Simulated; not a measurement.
# C8Sc6Ir2, PBEsol +U: a self-consistent calculation at fixed positions

Program: an electronic-structure code (development build), plane waves with its own PAW datasets. The cell is a slab in vacuum. It was generated, and needn't be a real material.

## Input

Lengths are in Å, energies in eV and positions fractional. Keys for the starting density, mixing and convergence are left out.

```yaml
crystal:
  lattice:
    - [5.341059, 0.0, 0.0]
    - [1.398745, -5.306947, 0.0]
    - [0.0, 0.0, 13.382084]
  atoms:
    - { symbol: C, position: [0.919287, 0.255455, 0.026487] }
    - { symbol: C, position: [0.075152, 0.420153, 0.02304] }
    - { symbol: C, position: [0.068488, 0.411785, 0.270361] }
    - { symbol: C, position: [0.889616, 0.263729, 0.266821] }
    - { symbol: C, position: [0.413767, 0.756014, 0.257994] }
    - { symbol: C, position: [0.558627, 0.916745, 0.263705] }
    - { symbol: C, position: [0.581941, 0.925231, 0.027069] }
    - { symbol: C, position: [0.411252, 0.750695, 0.027494] }
    - { symbol: Sc, position: [0.995056, 0.84202, 0.319554] }
    - { symbol: Sc, position: [0.976361, 0.343266, 0.439957] }
    - { symbol: Sc, position: [0.476039, 0.825993, 0.432515] }
    - { symbol: Sc, position: [0.48747, 0.344607, 0.31942] }
    - { symbol: Sc, position: [0.754223, 0.616794, 0.141927] }
    - { symbol: Sc, position: [0.245465, 0.073095, 0.145337] }
    - { symbol: Ir, position: [0.726537, 0.112447, 0.147317], spin: 1.0 }
    - { symbol: Ir, position: [0.256331, 0.582325, 0.148829], spin: 1.0 }
kpoints:
  mp_grid: { grid: [4, 4, 1], shift: [0.5, 0.0, 0.0] }
magnetization:
  spin_polarized: true
scf:
  occupations: { method: fermi_dirac, width: 0.0147 }
hamiltonian:
  pseudopotentials: { kind: paw }
  xc: pbesol
  hubbard:
    projectors: all-electron-ortho-atomic
    sites: [{ species: Ir, l: d, u_eff: 2.03 }]
basis:
  ecutwfc: 420
```

## Result

- Free energy: -38231.1214 eV per cell, -2389.4451 eV per atom (its zero depends on the PAW datasets)
- Energy extrapolated to zero smearing: -38231.1182 eV per cell
- Valence electrons: 132
- k-points at the start of the run: 8
- Spin: collinear, with every site's spin moment under 0.01 μB

Electrons near each atom are the smooth valence density's integral over a sphere (radii in Å: C 1.06, Sc 1.40, Ir 1.40). The spheres may overlap, only waves up to 11 Å⁻¹ are summed, and the values aren't ionic charges.

| Atom | Electrons |
|---|---|
| C 1 | 3.96 |
| C 2 | 3.94 |
| C 3 | 4.16 |
| C 4 | 4.25 |
| C 5 | 4.49 |
| C 6 | 4.37 |
| C 7 | 3.81 |
| C 8 | 3.80 |
| Sc 9 | 9.83 |
| Sc 10 | 9.50 |
| Sc 11 | 9.54 |
| Sc 12 | 9.96 |
| Sc 13 | 10.09 |
| Sc 14 | 10.10 |
| Ir 15 | 16.40 |
| Ir 16 | 16.42 |

Long-wave Fourier components of the smooth valence density, as its integral over the cell times exp(-iG·r), in electrons:

| h k l | d, Å | Re | Im |
|---|---|---|---|
| 0 0 1 | 13.382 | 18.5 | -88.7 |
| 0 0 2 | 6.691 | -12.7 | -20.7 |
| 0 1 0 | 5.307 | -1.28 | 0.24 |
| 1 0 0 | 5.165 | -2.35 | -0.39 |
| 0 1 1 | 4.933 | 1.22 | 0.19 |
| 0 1 -1 | 4.933 | 0.47 | -0.61 |
| 1 0 1 | 4.818 | -1.93 | 2.71 |
| 1 0 -1 | 4.818 | -0.95 | -2.23 |
| 0 0 3 | 4.461 | -15.1 | -21.1 |
| 1 1 0 | 4.287 | 1.24 | -3.03 |
| 0 1 2 | 4.158 | -1.07 | -0.76 |
| 0 1 -2 | 4.158 | -0.37 | 0.52 |
| 1 0 2 | 4.088 | 2.04 | 2.59 |
| 1 0 -2 | 4.088 | 1.38 | -1.24 |

This state isn't known to be the ground state.
